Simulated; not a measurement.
# Li2CaF8Hf, a composed functional: a self-consistent calculation at fixed positions

Program: an electronic-structure code (development build), plane waves with its own PAW datasets. The cell is strained, with displaced atoms. It was generated, and needn't be a real material.

## Input

Lengths are in Å, energies in eV and positions fractional. Keys for the starting density, mixing and convergence are left out.

```yaml
crystal:
  lattice:
    - [-0.023096, 5.245142, 0.046107]
    - [5.211954, -0.023096, 0.027688]
    - [2.565894, 2.563507, -5.496162]
  atoms:
    - { symbol: Li, position: [0.490295, 0.504429, 0.996603] }
    - { symbol: Ca, position: [0.004792, 0.008126, 0.002782] }
    - { symbol: F, position: [0.557863, 0.696736, 0.184129] }
    - { symbol: F, position: [0.317332, 0.737831, 0.815266] }
    - { symbol: F, position: [0.274441, 0.129231, 0.170161] }
    - { symbol: F, position: [0.873545, 0.448111, 0.81681] }
    - { symbol: F, position: [0.010881, 0.611108, 0.353695] }
    - { symbol: F, position: [0.392876, 0.364339, 0.641768] }
    - { symbol: F, position: [0.632145, 0.028812, 0.358885] }
    - { symbol: F, position: [0.967313, 0.993595, 0.637272] }
    - { symbol: Hf, position: [0.250017, 0.746663, 0.49932] }
    - { symbol: Li, position: [0.759156, 0.245094, 0.49933] }
kpoints:
  mp_grid: { grid: [4, 4, 3], shift: [0.0, 0.0, 0.5] }
magnetization:
  spin_polarized: false
scf:
  occupations: { method: methfessel_paxton, width: 0.0282 }
  lower_state_search: "off"
hamiltonian:
  pseudopotentials: { kind: paw }
  xc: { exchange: { slater: 0.67, rpbe: 0.33 }, correlation: pbesol }
total_charge: 2
basis:
  ecutwfc: 420
```

## Result

- Free energy: -24080.3726 eV per cell, -2006.6977 eV per atom (its zero depends on the PAW datasets)
- Energy extrapolated to zero smearing: -24080.3720 eV per cell
- Valence electrons: 96
- k-points at the start of the run: 26
- Spin: not polarised

Electrons near each atom are the smooth valence density's integral over a sphere (radii in Å: Li 1.40, Ca 1.40, F 0.96, Hf 1.40). The spheres may overlap, only waves up to 11 Å⁻¹ are summed, and the values aren't ionic charges.

| Atom | Electrons |
|---|---|
| Li 1 | 3.42 |
| Ca 2 | 8.33 |
| F 3 | 6.55 |
| F 4 | 6.56 |
| F 5 | 6.56 |
| F 6 | 6.55 |
| F 7 | 6.60 |
| F 8 | 6.58 |
| F 9 | 6.58 |
| F 10 | 6.58 |
| Hf 11 | 23.79 |
| Li 12 | 3.26 |

Long-wave Fourier components of the smooth valence density, as its integral over the cell times exp(-iG·r), in electrons:

| h k l | d, Å | Re | Im |
|---|---|---|---|
| 0 0 1 | 5.532 | -19.7 | -0.16 |
| 1 0 0 | 4.771 | 3.53 | -23.1 |
| 0 1 0 | 4.734 | 4.10 | 22.8 |
| 1 0 1 | 4.707 | 3.90 | 21.9 |
| 0 1 1 | 4.696 | 5.07 | -23.7 |
| 1 -1 0 | 3.713 | -13.6 | 0.92 |
| 1 1 1 | 3.680 | -13.5 | -0.68 |
| 1 1 0 | 3.092 | 23.8 | -0.20 |
| 1 -1 -1 | 3.090 | 24.7 | -0.93 |
| 1 -1 1 | 3.076 | 24.5 | -0.52 |
| 1 0 -1 | 3.042 | -2.49 | 6.12 |
| 1 1 2 | 3.037 | 24.9 | 0.35 |
| 0 1 -1 | 3.026 | -2.21 | -6.78 |
| 0 1 2 | 2.996 | -2.26 | 4.44 |

This state isn't known to be the ground state.
